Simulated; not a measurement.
# KAlS4O8Hg2Ni3, PBE: a self-consistent calculation at fixed positions

Program: an electronic-structure code (development build), plane waves with its own PAW datasets. The cell is a stack of two films. It was generated, and needn't be a real material.

## Input

Lengths are in Å, energies in eV and positions fractional. Keys for the starting density, mixing and convergence are left out.

```yaml
crystal:
  lattice:
    - [5.171785, -0.001889, -0.01818]
    - [-2.587526, 4.462152, 0.013951]
    - [-0.04481, 0.013837, 12.854365]
  atoms:
    - { symbol: K, position: [0.401076, 0.612502, 0.064809] }
    - { symbol: Al, position: [0.399259, 0.625836, 0.344105] }
    - { symbol: S, position: [0.730121, 0.259976, 0.184453] }
    - { symbol: S, position: [0.069836, 0.952229, 0.489056] }
    - { symbol: O, position: [0.739084, 0.275347, 0.067244] }
    - { symbol: O, position: [0.06144, 0.963469, 0.058805] }
    - { symbol: O, position: [0.742209, 0.972574, 0.237922] }
    - { symbol: O, position: [0.04976, 0.611167, 0.244472] }
    - { symbol: O, position: [0.397484, 0.279813, 0.240745] }
    - { symbol: O, position: [0.771553, 0.950879, 0.43813] }
    - { symbol: O, position: [0.383771, 0.275171, 0.437892] }
    - { symbol: O, position: [0.081048, 0.648442, 0.435681] }
    - { symbol: Hg, position: [0.397847, 0.853725, 0.715341] }
    - { symbol: Hg, position: [0.723884, 0.512606, 0.914595] }
    - { symbol: Ni, position: [0.887478, 0.341934, 0.715894] }
    - { symbol: Ni, position: [0.746097, 0.026658, 0.918453] }
    - { symbol: Ni, position: [0.885736, 0.845145, 0.708836] }
    - { symbol: S, position: [0.176812, 0.248488, 0.833352] }
    - { symbol: S, position: [0.653263, 0.482825, 0.59989] }
kpoints:
  mp_grid: { grid: [4, 4, 2], shift: [0.0, 0.0, 0.5] }
magnetization:
  spin_polarized: false
scf:
  occupations: { method: gaussian, width: 0.0698 }
  lower_state_search: "off"
hamiltonian:
  pseudopotentials: { kind: paw }
  xc: pbe
basis:
  ecutwfc: 420
```

## Result

- Free energy: -55355.5292 eV per cell, -2913.4489 eV per atom (its zero depends on the PAW datasets)
- Energy extrapolated to zero smearing: -55355.5208 eV per cell
- Valence electrons: 178
- k-points at the start of the run: 16
- Spin: not polarised

Electrons near each atom are the smooth valence density's integral over a sphere (radii in Å: K 1.40, Al 1.40, S 1.32, O 0.95, Hg 1.40, Ni 1.38). The spheres may overlap, only waves up to 11 Å⁻¹ are summed, and the values aren't ionic charges.

| Atom | Electrons |
|---|---|
| K 1 | 7.92 |
| Al 2 | 1.84 |
| S 3 | 6.86 |
| S 4 | 6.17 |
| O 5 | 5.84 |
| O 6 | 5.29 |
| O 7 | 5.62 |
| O 8 | 5.46 |
| O 9 | 5.45 |
| O 10 | 5.66 |
| O 11 | 5.58 |
| O 12 | 5.61 |
| Hg 13 | 18.65 |
| Hg 14 | 18.62 |
| Ni 15 | 17.69 |
| Ni 16 | 17.45 |
| Ni 17 | 17.71 |
| S 18 | 5.30 |
| S 19 | 5.24 |

Long-wave Fourier components of the smooth valence density, as its integral over the cell times exp(-iG·r), in electrons:

| h k l | d, Å | Re | Im |
|---|---|---|---|
| 0 0 1 | 12.854 | 16.3 | 39.8 |
| 0 0 2 | 6.427 | -20.6 | 2.18 |
| 1 -1 0 | 4.476 | -7.19 | 1.82 |
| 1 0 0 | 4.473 | 10.8 | 42.3 |
| 0 1 0 | 4.461 | 8.60 | 4.90 |
| 0 0 3 | 4.285 | 18.3 | -15.7 |
| 1 -1 -1 | 4.236 | 2.52 | 14.6 |
| 1 0 -1 | 4.231 | 14.8 | 13.6 |
| 1 0 1 | 4.218 | -29.7 | 32.4 |
| 1 -1 1 | 4.218 | -4.53 | -0.17 |
| 0 1 1 | 4.217 | -14.3 | -2.00 |
| 0 1 -1 | 4.212 | 6.95 | -16.2 |
| 1 -1 -2 | 3.685 | 20.1 | -15.3 |
| 1 0 -2 | 3.680 | 2.63 | 5.38 |

This state isn't known to be the ground state.
